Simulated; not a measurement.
# Ni4CeCd, PBE +U with spin-orbit coupling: a self-consistent calculation at fixed positions

Program: an electronic-structure code (development build), plane waves with its own PAW datasets. The cell is strained, with displaced atoms. It was generated, and needn't be a real material.

## Input

Lengths are in Å, energies in eV and positions fractional. Keys for the starting density, mixing and convergence are left out.

```yaml
crystal:
  lattice:
    - [-0.00653, 3.64206, 3.603219]
    - [3.70417, -0.05142, 3.64811]
    - [3.65082, 3.633601, 0.00193]
  atoms:
    - { symbol: Ni, position: [0.556399, 0.689878, 0.618204] }
    - { symbol: Ni, position: [0.089273, 0.669721, 0.623288] }
    - { symbol: Ni, position: [0.681036, 0.604448, 0.10844] }
    - { symbol: Ni, position: [0.615337, 0.135113, 0.665698] }
    - { symbol: Ce, position: [0.249295, 0.275378, 0.279696] }
    - { symbol: Cd, position: [0.012292, 0.004634, 0.998087] }
kpoints:
  mp_grid: { grid: [4, 4, 4], shift: [0.5, 0.5, 0.5] }
magnetization:
  noncollinear: true
  spin_orbit: true
scf:
  occupations: { method: gaussian, width: 0.0793 }
hamiltonian:
  pseudopotentials: { kind: paw_fr }
  xc: pbe
  hubbard:
    projectors: all-electron-ortho-atomic
    sites: [{ species: Ce, l: f, u_eff: 1.07 }]
basis:
  ecutwfc: 420
```

## Result

- Free energy: -38199.5809 eV per cell, -6366.5968 eV per atom (its zero depends on the PAW datasets)
- Energy extrapolated to zero smearing: -38199.5760 eV per cell
- Valence electrons: 104
- k-points at the start of the run: 32
- Spin: spinor wavefunctions, with every site's spin moment under 0.01 μB

Electrons near each atom are the smooth valence density's integral over a sphere (radii in Å: Ni 1.38, Ce 1.40, Cd 1.40). The spheres may overlap, only waves up to 11 Å⁻¹ are summed, and the values aren't ionic charges.

| Atom | Electrons |
|---|---|
| Ni 1 | 17.60 |
| Ni 2 | 17.59 |
| Ni 3 | 17.57 |
| Ni 4 | 17.54 |
| Ce 5 | 9.39 |
| Cd 6 | 18.83 |

Eigenvalues of the Hubbard occupation matrices (spin and orbital together):

- Ce 5 4f: 0.04 0.04 0.05 0.05 0.05 0.05 0.06 0.06 0.08 0.08 0.11 0.11 0.12 0.12

Long-wave Fourier components of the smooth valence density, as its integral over the cell times exp(-iG·r), in electrons:

| h k l | d, Å | Re | Im |
|---|---|---|---|
| 0 1 0 | 4.279 | -0.27 | 18.3 |
| 1 0 0 | 4.209 | -3.45 | 13.1 |
| 1 1 1 | 4.200 | -8.41 | -11.0 |
| 0 0 1 | 4.197 | -3.53 | 18.1 |
| 0 1 1 | 3.680 | 1.36 | 2.19 |
| 1 0 1 | 3.663 | 13.2 | 1.18 |
| 1 1 0 | 3.624 | 7.00 | -0.33 |
| 1 -1 0 | 2.618 | 11.5 | -4.17 |
| 1 2 1 | 2.599 | 15.6 | 1.20 |
| 0 1 -1 | 2.591 | 13.8 | -12.2 |
| 1 1 2 | 2.575 | 13.2 | -10.4 |
| 1 0 -1 | 2.566 | 15.1 | 11.0 |
| 2 1 1 | 2.562 | 14.9 | -19.4 |
| 0 2 1 | 2.235 | 39.9 | -1.65 |

This state isn't known to be the ground state. An open f shell has many self-consistent states, and a run often ends in a higher one.
